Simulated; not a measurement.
# TlBiS2, PBEsol: a self-consistent calculation at fixed positions

Program: an electronic-structure code (development build), plane waves with its own PAW datasets. The cell is a known structure type with other elements put in, at an estimated volume, with no exact symmetry. It was generated, and needn't be a real material.

## Input

Lengths are in Å, energies in eV and positions fractional. Keys for the starting density, mixing and convergence are left out.

```yaml
crystal:
  lattice:
    - [2.0628063, 3.41696306, -0.04427872]
    - [-1.95446384, 3.35441084, -0.07403535]
    - [0.01674706, -2.37847201, 7.00161666]
  atoms:
    - { symbol: Tl, position: [0.491855, 0.50067, 0.493068] }
    - { symbol: Bi, position: [0.017082, 0.012961, 0.009709] }
    - { symbol: S, position: [0.261557, 0.271236, 0.777671] }
    - { symbol: S, position: [0.724512, 0.752794, 0.197887] }
kpoints:
  mp_grid: { grid: [5, 5, 3], shift: [0.0, 0.5, 0.0] }
magnetization:
  spin_polarized: false
scf:
  occupations: { method: cold, width: 0.1096 }
  lower_state_search: "off"
hamiltonian:
  pseudopotentials: { kind: paw }
  xc: pbesol
basis:
  ecutwfc: 420
```

## Result

- Free energy: -25308.7464 eV per cell, -6327.1866 eV per atom (its zero depends on the PAW datasets)
- Energy extrapolated to zero smearing: -25308.7464 eV per cell
- Valence electrons: 40
- k-points at the start of the run: 38
- Spin: not polarised

Electrons near each atom are the smooth valence density's integral over a sphere (radii in Å: Tl 1.40, Bi 1.40, S 1.32). The spheres may overlap, only waves up to 11 Å⁻¹ are summed, and the values aren't ionic charges.

| Atom | Electrons |
|---|---|
| Tl 1 | 11.22 |
| Bi 2 | 12.79 |
| S 3 | 5.27 |
| S 4 | 5.39 |

Long-wave Fourier components of the smooth valence density, as its integral over the cell times exp(-iG·r), in electrons:

| h k l | d, Å | Re | Im |
|---|---|---|---|
| 0 0 1 | 6.958 | 4.18 | -1.04 |
| 0 0 2 | 3.479 | 11.2 | -1.26 |
| 1 0 0 | 3.452 | 0.23 | -1.37 |
| 1 1 -1 | 3.358 | 0.45 | -1.09 |
| 0 1 0 | 3.345 | 0.61 | -0.64 |
| 1 0 -1 | 3.325 | 10.2 | -0.15 |
| 0 1 -1 | 3.268 | 10.2 | 0.36 |
| 1 1 0 | 3.185 | 9.83 | -1.03 |
| 1 0 1 | 2.902 | 18.7 | -0.04 |
| 1 1 -2 | 2.885 | 18.7 | -1.65 |
| 0 1 1 | 2.812 | 18.1 | -0.77 |
| 1 0 -2 | 2.689 | -0.75 | 0.50 |
| 0 1 -2 | 2.680 | -0.91 | 1.26 |
| 1 1 1 | 2.584 | -0.96 | -2.23 |

This state isn't known to be the ground state.
